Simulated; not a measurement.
# Si4O8, PBE: a self-consistent calculation at fixed positions

Program: an electronic-structure code (development build), plane waves with its own PAW datasets. The cell is a slab in vacuum. It was generated, and needn't be a real material.

## Input

Lengths are in Å, energies in eV and positions fractional. Keys for the starting density, mixing and convergence are left out.

```yaml
crystal:
  lattice:
    - [5.459462, 0.0, 0.0]
    - [-2.353858, -4.566535, 0.0]
    - [0.0, 0.0, 19.538856]
  atoms:
    - { symbol: Si, position: [0.244425, 0.382201, 0.099054] }
    - { symbol: Si, position: [0.707738, 0.62258, 0.311429] }
    - { symbol: Si, position: [0.247122, 0.865684, 0.108673] }
    - { symbol: Si, position: [0.701258, 0.123873, 0.311264] }
    - { symbol: O, position: [0.463318, 0.247701, 0.124639] }
    - { symbol: O, position: [0.923883, 0.490382, 0.325632] }
    - { symbol: O, position: [0.331943, 0.675657, 0.033184] }
    - { symbol: O, position: [0.761475, 0.892474, 0.246592] }
    - { symbol: O, position: [0.180577, 0.619359, 0.166207] }
    - { symbol: O, position: [0.645705, 0.853325, 0.379167] }
    - { symbol: O, position: [0.963138, 0.986569, 0.083012] }
    - { symbol: O, position: [0.435585, 0.205495, 0.29198] }
kpoints:
  mp_grid: { grid: [4, 4, 1], shift: [0.0, 0.0, 0.0] }
magnetization:
  spin_polarized: false
scf:
  occupations: { method: fermi_dirac }
  lower_state_search: "off"
hamiltonian:
  pseudopotentials: { kind: paw }
  xc: pbe
basis:
  ecutwfc: 420
```

## Result

- Free energy: -7085.8306 eV per cell, -590.4859 eV per atom (its zero depends on the PAW datasets)
- Energy extrapolated to zero smearing: -7085.8306 eV per cell
- Valence electrons: 64
- k-points at the start of the run: 10
- Spin: not polarised

Electrons near each atom are the smooth valence density's integral over a sphere (radii in Å: Si 1.40, O 0.95). The spheres may overlap, only waves up to 11 Å⁻¹ are summed, and the values aren't ionic charges.

| Atom | Electrons |
|---|---|
| Si 1 | 4.48 |
| Si 2 | 4.85 |
| Si 3 | 4.99 |
| Si 4 | 5.06 |
| O 5 | 5.76 |
| O 6 | 5.85 |
| O 7 | 5.55 |
| O 8 | 5.65 |
| O 9 | 5.76 |
| O 10 | 5.60 |
| O 11 | 5.54 |
| O 12 | 5.66 |

Long-wave Fourier components of the smooth valence density, as its integral over the cell times exp(-iG·r), in electrons:

| h k l | d, Å | Re | Im |
|---|---|---|---|
| 0 0 1 | 19.539 | 13.0 | -46.4 |
| 0 0 2 | 9.769 | -11.6 | -6.86 |
| 0 0 3 | 6.513 | 10.9 | -9.77 |
| 0 0 4 | 4.885 | -9.77 | -19.3 |
| 1 0 0 | 4.853 | -4.52 | 0.27 |
| 1 0 1 | 4.710 | 5.61 | -11.9 |
| 1 0 -1 | 4.710 | -2.69 | -18.1 |
| 0 1 0 | 4.566 | 2.61 | 5.91 |
| 1 -1 0 | 4.514 | -0.84 | 3.71 |
| 0 1 1 | 4.447 | 1.78 | -0.30 |
| 0 1 -1 | 4.447 | -1.74 | 3.58 |
| 1 -1 1 | 4.399 | 0.80 | 1.96 |
| 1 -1 -1 | 4.399 | 1.41 | 0.51 |
| 1 0 2 | 4.346 | -16.1 | -12.2 |

This state isn't known to be the ground state.
